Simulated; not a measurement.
# F11Hf2VNa, r2SCAN: a self-consistent calculation at fixed positions

Program: an electronic-structure code (development build), plane waves with its own PAW datasets. The cell matches entry 1532199 of the Crystallography Open Database, at 0.971 times its volume per atom.

## Input

Lengths are in Å, energies in eV and positions fractional. Keys for the starting density, mixing and convergence are left out.

```yaml
crystal:
  lattice:
    - [4.50792888, 3.34641311, 0.0]
    - [4.50792888, -3.34641311, 0.0]
    - [3.37004941, 0.0, -6.87912423]
  atoms:
    - { symbol: F, position: [0.26589, 0.26589, 0.89111] }
    - { symbol: F, position: [0.73411, 0.73411, 0.10889] }
    - { symbol: Hf, position: [0.50282, 0.50282, 0.7662] }
    - { symbol: Hf, position: [0.49718, 0.49718, 0.2338] }
    - { symbol: V, position: [0.0, 0.0, 0.5] }
    - { symbol: F, position: [0.5, 0.5, 0.5] }
    - { symbol: F, position: [0.22143, 0.80249, 0.69197] }
    - { symbol: F, position: [0.19751, 0.77857, 0.30803] }
    - { symbol: F, position: [0.77857, 0.19751, 0.30803] }
    - { symbol: F, position: [0.80249, 0.22143, 0.69197] }
    - { symbol: F, position: [0.33117, 0.66883, 0.0] }
    - { symbol: F, position: [0.66883, 0.33117, 0.0] }
    - { symbol: Na, position: [0.0, 0.0, 0.0] }
    - { symbol: F, position: [0.25288, 0.25288, 0.35132] }
    - { symbol: F, position: [0.74712, 0.74712, 0.64868] }
kpoints:
  mp_grid: { grid: [4, 4, 3], shift: [0.0, 0.0, 0.0] }
magnetization:
  spin_polarized: false
scf:
  occupations: { method: fermi_dirac, width: 0.03 }
  lower_state_search: "off"
hamiltonian:
  pseudopotentials: { kind: paw }
  xc: r2scan
basis:
  ecutwfc: 500
```

## Result

- Free energy: -44800.5287 eV per cell, -2986.7019 eV per atom (its zero depends on the PAW datasets)
- Energy extrapolated to zero smearing: -44800.5008 eV per cell
- Valence electrons: 151
- k-points at the start of the run: 17
- Spin: not polarised

Electrons near each atom are the smooth valence density's integral over a sphere (radii in Å: F 0.96, Hf 1.40, V 1.40, Na 1.40). The spheres may overlap, only waves up to 11 Å⁻¹ are summed, and the values aren't ionic charges.

| Atom | Electrons |
|---|---|
| F 1 | 6.80 |
| F 2 | 6.80 |
| Hf 3 | 24.56 |
| Hf 4 | 24.56 |
| V 5 | 12.24 |
| F 6 | 6.83 |
| F 7 | 6.80 |
| F 8 | 6.80 |
| F 9 | 6.80 |
| F 10 | 6.80 |
| F 11 | 6.83 |
| F 12 | 6.83 |
| Na 13 | 8.45 |
| F 14 | 6.80 |
| F 15 | 6.80 |

Long-wave Fourier components of the smooth valence density, as its integral over the cell times exp(-iG·r), in electrons:

| h k l | d, Å | Re | Im |
|---|---|---|---|
| 0 0 1 | 6.879 | 1.02 | 0.00 |
| 0 1 0 | 5.159 | -33.0 | 0.00 |
| 1 0 0 | 5.159 | -33.0 | 0.00 |
| 0 1 1 | 4.827 | -12.7 | 0.00 |
| 1 0 1 | 4.827 | -12.7 | 0.00 |
| 1 1 1 | 4.447 | 0.59 | 0.00 |
| 1 1 0 | 4.048 | 75.8 | 0.00 |
| 0 1 -1 | 3.663 | -6.53 | 0.00 |
| 1 0 -1 | 3.663 | -6.53 | 0.00 |
| 1 1 2 | 3.485 | -24.0 | 0.00 |
| 0 0 2 | 3.440 | -21.5 | 0.00 |
| 1 -1 0 | 3.346 | 55.2 | 0.00 |
| 0 1 2 | 3.324 | 57.8 | 0.00 |
| 1 0 2 | 3.324 | 57.8 | 0.00 |

This state isn't known to be the ground state.
